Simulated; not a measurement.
# Cd4As6I2, PBE: a self-consistent calculation at fixed positions

Program: an electronic-structure code (development build), plane waves with its own PAW datasets. The cell matches entry 9011252 of the Crystallography Open Database, at 1.050 times its volume per atom.

## Input

Lengths are in Å, energies in eV and positions fractional. Keys for the starting density, mixing and convergence are left out.

```yaml
crystal:
  lattice:
    - [4.286718, 4.875151, 0.0]
    - [4.286718, -4.875151, 0.0]
    - [1.493542, 0.0, -7.94234]
  atoms:
    - { symbol: Cd, position: [0.3895, 0.1007, 0.71] }
    - { symbol: Cd, position: [0.8993, 0.6105, 0.79] }
    - { symbol: Cd, position: [0.6105, 0.8993, 0.29] }
    - { symbol: Cd, position: [0.1007, 0.3895, 0.21] }
    - { symbol: As, position: [0.1715, 0.0771, 0.0307] }
    - { symbol: As, position: [0.9229, 0.8285, 0.4693] }
    - { symbol: As, position: [0.8285, 0.9229, 0.9693] }
    - { symbol: As, position: [0.0771, 0.1715, 0.5307] }
    - { symbol: As, position: [0.7905, 0.2095, 0.75] }
    - { symbol: As, position: [0.2095, 0.7905, 0.25] }
    - { symbol: I, position: [0.3736, 0.6264, 0.75] }
    - { symbol: I, position: [0.6264, 0.3736, 0.25] }
kpoints:
  mp_grid: { grid: [3, 3, 3], shift: [0.5, 0.5, 0.5] }
magnetization:
  spin_polarized: false
scf:
  occupations: { method: fermi_dirac }
  lower_state_search: "off"
hamiltonian:
  pseudopotentials: { kind: paw }
  xc: pbe
basis:
  ecutwfc: 420
```

## Result

- Free energy: -77183.0544 eV per cell, -6431.9212 eV per atom (its zero depends on the PAW datasets)
- Energy extrapolated to zero smearing: -77183.0533 eV per cell
- Valence electrons: 204
- k-points at the start of the run: 10
- Spin: not polarised

Electrons near each atom are the smooth valence density's integral over a sphere (radii in Å: Cd 1.40, As 1.40, I 1.40). The spheres may overlap, only waves up to 11 Å⁻¹ are summed, and the values aren't ionic charges.

| Atom | Electrons |
|---|---|
| Cd 1 | 18.67 |
| Cd 2 | 18.67 |
| Cd 3 | 18.67 |
| Cd 4 | 18.67 |
| As 5 | 14.06 |
| As 6 | 14.06 |
| As 7 | 14.06 |
| As 8 | 14.06 |
| As 9 | 14.06 |
| As 10 | 14.06 |
| I 11 | 15.07 |
| I 12 | 15.07 |

Long-wave Fourier components of the smooth valence density, as its integral over the cell times exp(-iG·r), in electrons:

| h k l | d, Å | Re | Im |
|---|---|---|---|
| 0 1 0 | 6.375 | 23.9 | 0.00 |
| 1 0 0 | 6.375 | 23.9 | 0.00 |
| 0 1 1 | 5.350 | 2.22 | 0.00 |
| 1 0 1 | 5.350 | -2.22 | 0.00 |
| 1 -1 0 | 4.875 | 3.08 | 0.00 |
| 0 1 -1 | 4.663 | -8.24 | 0.00 |
| 1 0 -1 | 4.663 | 8.24 | 0.00 |
| 1 1 0 | 4.213 | -14.0 | 0.00 |
| 1 -1 1 | 4.155 | 17.9 | 0.00 |
| 1 -1 -1 | 4.155 | -17.9 | 0.00 |
| 0 0 2 | 3.971 | -59.5 | 0.00 |
| 0 1 2 | 3.604 | 8.69 | 0.00 |
| 1 0 2 | 3.604 | 8.69 | 0.00 |
| 1 1 2 | 3.200 | -10.2 | 0.00 |

This state isn't known to be the ground state.
